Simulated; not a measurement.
# Ge4Ce2Mn2, PBE +U: a self-consistent calculation at fixed positions

Program: an electronic-structure code (development build), plane waves with its own PAW datasets. The cell is a known structure type with other elements put in, then strained and with its atoms displaced. It was generated, and needn't be a real material.

## Input

Lengths are in Å, energies in eV and positions fractional. Keys for the starting density, mixing and convergence are left out.

```yaml
crystal:
  lattice:
    - [4.26845, -0.020518, -0.064221]
    - [2.177949, -8.921097, -0.071422]
    - [0.063021, -0.018102, -4.194844]
  atoms:
    - { symbol: Ge, position: [0.471082, 0.069576, 0.760383] }
    - { symbol: Ge, position: [0.542531, 0.932801, 0.257919] }
    - { symbol: Ce, position: [0.103643, 0.797156, 0.752655] }
    - { symbol: Ce, position: [0.891638, 0.200902, 0.251827] }
    - { symbol: Ge, position: [0.319799, 0.352522, 0.762074] }
    - { symbol: Ge, position: [0.671167, 0.647027, 0.254002] }
    - { symbol: Mn, position: [0.744778, 0.498267, 0.753325] }
    - { symbol: Mn, position: [0.245489, 0.497784, 0.25868] }
kpoints:
  mp_grid: { grid: [4, 2, 4], shift: [0.0, 0.5, 0.5] }
magnetization:
  spin_polarized: true
scf:
  occupations: { method: cold, width: 0.1112 }
hamiltonian:
  pseudopotentials: { kind: paw }
  xc: pbe
  hubbard:
    projectors: all-electron-ortho-atomic
    sites:
      - { species: Ce, l: f, u_eff: 2.63 }
      - { species: Mn, l: d, u_eff: 4.09 }
basis:
  ecutwfc: 420
```

## Result

- Free energy: -38127.4326 eV per cell, -4765.9291 eV per atom (its zero depends on the PAW datasets)
- Energy extrapolated to zero smearing: -38127.4315 eV per cell
- Valence electrons: 110
- k-points at the start of the run: 16
- Spin: collinear
- Total spin moment of the cell: about 0.1 μB

Electrons near each atom are the smooth valence density's integral over a sphere (radii in Å: Ge 1.40, Ce 1.40, Mn 1.40). The spheres may overlap, only waves up to 11 Å⁻¹ are summed, and the values aren't ionic charges. The spin moments are the program's own, from other spheres that don't overlap.

| Atom | Electrons | Spin moment, μB |
|---|---|---|
| Ge 1 | 13.23 | 0.00 |
| Ge 2 | 13.23 | 0.00 |
| Ce 3 | 9.34 | 0.98 |
| Ce 4 | 9.35 | -0.96 |
| Ge 5 | 13.37 | 0.00 |
| Ge 6 | 13.34 | 0.00 |
| Mn 7 | 14.42 | -3.94 |
| Mn 8 | 14.43 | 3.94 |

Long-wave Fourier components of the smooth valence density, as its integral over the cell times exp(-iG·r), in electrons:

| h k l | d, Å | Re | Im |
|---|---|---|---|
| 0 1 0 | 8.910 | -14.1 | -0.52 |
| 0 2 0 | 4.455 | 21.3 | 0.22 |
| 0 0 1 | 4.193 | 0.38 | -0.03 |
| 1 1 0 | 4.159 | -20.5 | 1.05 |
| 1 0 0 | 4.141 | -21.2 | 0.82 |
| 0 1 1 | 3.807 | 14.6 | -1.36 |
| 0 1 -1 | 3.782 | -14.1 | -1.11 |
| 1 2 0 | 3.481 | 0.54 | 1.53 |
| 1 -1 0 | 3.450 | 0.20 | 1.11 |
| 0 2 1 | 3.067 | -9.76 | -0.16 |
| 0 2 -1 | 3.041 | 8.79 | 0.48 |
| 1 1 1 | 3.000 | -6.13 | 0.88 |
| 1 0 1 | 2.987 | 6.17 | -0.64 |
| 0 3 0 | 2.970 | -4.07 | -0.94 |

This state isn't known to be the ground state. An open f shell has many self-consistent states, and a run often ends in a higher one.
